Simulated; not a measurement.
# AuPbTb, PBE: a self-consistent calculation at fixed positions

Program: an electronic-structure code (development build), plane waves with its own PAW datasets. The cell is disordered. It was generated, and needn't be a real material.

## Input

Lengths are in Å, energies in eV and positions fractional. Keys for the starting density, mixing and convergence are left out.

```yaml
crystal:
  lattice:
    - [4.029787, 0.317008, -0.129482]
    - [0.256936, 4.642211, 0.136217]
    - [1.536956, 0.733156, 4.52381]
  atoms:
    - { symbol: Au, position: [0.516774, 0.322157, 0.617689] }
    - { symbol: Pb, position: [0.873901, 0.615311, 0.892832] }
    - { symbol: Tb, position: [0.194044, 0.968193, 0.246134] }
kpoints:
  mp_grid: { grid: [5, 4, 4], shift: [0.5, 0.0, 0.0] }
magnetization:
  spin_polarized: false
scf:
  occupations: { method: fermi_dirac }
  lower_state_search: "off"
hamiltonian:
  pseudopotentials: { kind: paw }
  xc: pbe
basis:
  ecutwfc: 420
```

## Result

- Free energy: -34995.6582 eV per cell, -11665.2194 eV per atom (its zero depends on the PAW datasets)
- Energy extrapolated to zero smearing: -34995.2267 eV per cell
- Valence electrons: 52
- k-points at the start of the run: 42
- Spin: not polarised

Electrons near each atom are the smooth valence density's integral over a sphere (radii in Å: Au 1.40, Pb 1.40, Tb 1.40). The spheres may overlap, only waves up to 11 Å⁻¹ are summed, and the values aren't ionic charges.

| Atom | Electrons |
|---|---|
| Au 1 | 17.80 |
| Pb 2 | 12.10 |
| Tb 3 | 16.81 |

Long-wave Fourier components of the smooth valence density, as its integral over the cell times exp(-iG·r), in electrons:

| h k l | d, Å | Re | Im |
|---|---|---|---|
| 0 0 1 | 4.549 | -2.83 | 1.97 |
| 0 1 0 | 4.547 | 0.09 | -3.93 |
| 1 0 0 | 3.848 | -2.73 | -4.69 |
| 0 1 1 | 3.521 | 6.56 | -7.22 |
| 1 0 1 | 3.454 | -2.32 | -6.00 |
| 1 1 0 | 3.058 | 4.87 | -0.46 |
| 1 1 1 | 3.055 | -27.0 | -14.8 |
| 0 1 -1 | 2.978 | -6.57 | 29.8 |
| 1 -1 0 | 2.829 | 5.12 | -28.4 |
| 1 0 -1 | 2.600 | 24.2 | 10.1 |
| 1 -1 1 | 2.522 | -2.72 | 2.31 |
| 1 -1 -1 | 2.299 | -2.01 | 1.18 |
| 0 0 2 | 2.275 | -7.15 | -3.89 |
| 0 2 0 | 2.273 | 3.71 | 5.09 |

This state isn't known to be the ground state.
